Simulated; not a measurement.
# K, revPBE: a self-consistent calculation at fixed positions

Program: an electronic-structure code (development build), plane waves with its own PAW datasets. The cell matches entry 9011006 of the Crystallography Open Database, at 0.977 times its volume per atom.

## Input

Lengths are in Å, energies in eV and positions fractional. Keys for the starting density, mixing and convergence are left out.

```yaml
crystal:
  lattice:
    - [-2.59809593, 2.59809593, 2.59809593]
    - [2.59809593, -2.59809593, 2.59809593]
    - [2.59809593, 2.59809593, -2.59809593]
  atoms:
    - { symbol: K, position: [0.0, 0.0, 0.0] }
kpoints:
  mp_grid: { grid: [5, 5, 5], shift: [0.5, 0.5, 0.5] }
magnetization:
  spin_polarized: false
scf:
  occupations: { method: gaussian, width: 0.0781 }
hamiltonian:
  pseudopotentials: { kind: paw }
  xc: revpbe
basis:
  ecutwfc: 420
```

## Result

- Free energy: -1540.8421 eV per cell, -1540.8421 eV per atom (its zero depends on the PAW datasets)
- Energy extrapolated to zero smearing: -1540.8386 eV per cell
- Valence electrons: 9
- k-points at the start of the run: 10
- Spin: not polarised

Electrons near each atom are the smooth valence density's integral over a sphere (radii in Å: K 1.40). The spheres may overlap, only waves up to 11 Å⁻¹ are summed, and the values aren't ionic charges.

| Atom | Electrons |
|---|---|
| K 1 | 7.81 |

Long-wave Fourier components of the smooth valence density, as its integral over the cell times exp(-iG·r), in electrons:

| h k l | d, Å | Re | Im |
|---|---|---|---|
| 0 0 1 | 3.674 | 5.85 | 0.00 |
| 0 1 0 | 3.674 | 5.85 | 0.00 |
| 0 1 -1 | 3.674 | 5.85 | 0.00 |
| 1 0 0 | 3.674 | 5.85 | 0.00 |
| 1 0 -1 | 3.674 | 5.85 | 0.00 |
| 1 -1 0 | 3.674 | 5.85 | 0.00 |
| 1 1 -1 | 2.598 | 4.39 | 0.00 |
| 1 -1 1 | 2.598 | 4.39 | 0.00 |
| 1 -1 -1 | 2.598 | 4.39 | 0.00 |
| 0 1 1 | 2.121 | 3.29 | 0.00 |
| 0 1 -2 | 2.121 | 3.29 | 0.00 |
| 0 2 -1 | 2.121 | 3.29 | 0.00 |
| 1 0 1 | 2.121 | 3.29 | 0.00 |
| 1 0 -2 | 2.121 | 3.29 | 0.00 |

This state isn't known to be the ground state.
